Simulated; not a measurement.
# TiBiNiBe2N, a composed functional: a self-consistent calculation at fixed positions

Program: an electronic-structure code (development build), plane waves with its own PAW datasets. The cell is a stack of two films. It was generated, and needn't be a real material.

## Input

Lengths are in Å, energies in eV and positions fractional. Keys for the starting density, mixing and convergence are left out.

```yaml
crystal:
  lattice:
    - [3.862585, -0.002321, -0.004543]
    - [1.929282, 3.247565, 0.00302]
    - [-0.008504, 0.011439, 7.137581]
  atoms:
    - { symbol: Ti, position: [0.150054, 0.796733, 0.33945] }
    - { symbol: Bi, position: [0.5047, 0.110661, 0.503137] }
    - { symbol: Ni, position: [0.878524, 0.452582, 0.175916] }
    - { symbol: Be, position: [0.956127, 0.691303, 0.726556] }
    - { symbol: Be, position: [0.631695, 0.360221, 0.871921] }
    - { symbol: "N", position: [0.941615, 0.695648, 0.937571] }
kpoints:
  mp_grid: { grid: [5, 6, 3], shift: [0.0, 0.0, 0.5] }
magnetization:
  spin_polarized: false
scf:
  occupations: { method: fermi_dirac }
  lower_state_search: "off"
hamiltonian:
  pseudopotentials: { kind: paw }
  xc:
    exchange: { pbe: { weight: 1.0, kappa: 0.818, mu: 0.2516 } }
    correlation: pbesol
total_charge: 2
basis:
  ecutwfc: 420
```

## Result

- Free energy: -21430.6457 eV per cell, -3571.7743 eV per atom (its zero depends on the PAW datasets)
- Energy extrapolated to zero smearing: -21430.5906 eV per cell
- Valence electrons: 52
- k-points at the start of the run: 46
- Spin: not polarised

Electrons near each atom are the smooth valence density's integral over a sphere (radii in Å: Ti 1.40, Bi 1.40, Ni 1.38, Be 1.31, N 1.02). The spheres may overlap, only waves up to 11 Å⁻¹ are summed, and the values aren't ionic charges.

| Atom | Electrons |
|---|---|
| Ti 1 | 11.09 |
| Bi 2 | 13.15 |
| Ni 3 | 17.45 |
| Be 4 | 2.79 |
| Be 5 | 1.22 |
| N 6 | 4.65 |

Long-wave Fourier components of the smooth valence density, as its integral over the cell times exp(-iG·r), in electrons:

| h k l | d, Å | Re | Im |
|---|---|---|---|
| 0 0 1 | 7.138 | -6.05 | -19.6 |
| 0 0 2 | 3.569 | -0.96 | -1.33 |
| 1 0 0 | 3.322 | 9.81 | 5.65 |
| 1 1 0 | 3.318 | -8.41 | -0.63 |
| 0 1 0 | 3.249 | -6.34 | 1.38 |
| 1 0 -1 | 3.016 | 10.1 | 19.4 |
| 1 1 -1 | 3.010 | 7.66 | -8.63 |
| 1 1 1 | 3.009 | -12.6 | -10.4 |
| 1 0 1 | 3.007 | 15.2 | -2.60 |
| 0 1 1 | 2.960 | -13.1 | 11.3 |
| 0 1 -1 | 2.953 | -14.8 | -6.92 |
| 1 0 -2 | 2.436 | -21.6 | -0.32 |
| 1 1 -2 | 2.431 | 6.93 | 1.74 |
| 1 1 2 | 2.430 | -15.9 | 19.6 |

This state isn't known to be the ground state.
